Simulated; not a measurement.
# Al2H6, PBE: a self-consistent calculation at fixed positions

Program: an electronic-structure code (development build), plane waves with its own PAW datasets. The cell is strained, with displaced atoms. It was generated, and needn't be a real material.

## Input

Lengths are in Å, energies in eV and positions fractional. Keys for the starting density, mixing and convergence are left out.

```yaml
crystal:
  lattice:
    - [2.246742, 3.853106, -0.006505]
    - [-2.198107, 3.825027, -0.011487]
    - [-0.011799, -2.568579, 3.890873]
  atoms:
    - { symbol: Al, position: [0.00837, 0.011074, 0.019229] }
    - { symbol: Al, position: [0.532637, 0.45425, 0.47714] }
    - { symbol: H, position: [0.922465, 0.678664, 0.815447] }
    - { symbol: H, position: [0.291303, 0.883966, 0.766817] }
    - { symbol: H, position: [0.639603, 0.233778, 0.735347] }
    - { symbol: H, position: [0.136155, 0.340018, 0.265238] }
    - { symbol: H, position: [0.758073, 0.098067, 0.188889] }
    - { symbol: H, position: [0.393006, 0.725635, 0.253532] }
kpoints:
  mp_grid: { grid: [5, 5, 5], shift: [0.5, 0.5, 0.5] }
magnetization:
  spin_polarized: false
scf:
  occupations: { method: gaussian, width: 0.0322 }
  lower_state_search: "off"
hamiltonian:
  pseudopotentials: { kind: paw }
  xc: pbe
basis:
  ecutwfc: 420
```

## Result

- Free energy: -1168.9549 eV per cell, -146.1194 eV per atom (its zero depends on the PAW datasets)
- Energy extrapolated to zero smearing: -1168.9549 eV per cell
- Valence electrons: 12
- k-points at the start of the run: 63
- Spin: not polarised

Electrons near each atom are the smooth valence density's integral over a sphere (radii in Å: Al 1.40, H 0.66). The spheres may overlap, only waves up to 11 Å⁻¹ are summed, and the values aren't ionic charges.

| Atom | Electrons |
|---|---|
| Al 1 | 3.00 |
| Al 2 | 2.32 |
| H 3 | 0.78 |
| H 4 | 0.69 |
| H 5 | 0.75 |
| H 6 | 0.78 |
| H 7 | 0.81 |
| H 8 | 0.75 |

Long-wave Fourier components of the smooth valence density, as its integral over the cell times exp(-iG·r), in electrons:

| h k l | d, Å | Re | Im |
|---|---|---|---|
| 0 0 1 | 3.885 | 0.63 | -0.23 |
| 1 1 -1 | 3.651 | 0.42 | 0.33 |
| 0 1 0 | 3.630 | 0.52 | -0.11 |
| 1 0 -1 | 3.223 | 2.01 | 0.22 |
| 0 1 -1 | 3.204 | 2.10 | 0.10 |
| 1 1 0 | 3.199 | 1.75 | 0.31 |
| 1 0 1 | 2.327 | -0.10 | 0.34 |
| 1 1 -2 | 2.326 | -0.79 | 0.76 |
| 0 1 1 | 2.313 | -0.47 | 0.44 |
| 2 1 -1 | 2.230 | -1.12 | 0.39 |
| 1 -1 0 | 2.222 | -1.34 | 0.39 |
| 1 2 -1 | 2.206 | -2.19 | 0.02 |
| 1 0 -2 | 1.997 | -0.27 | -0.23 |
| 0 1 -2 | 1.994 | 0.56 | 0.51 |

This state isn't known to be the ground state.
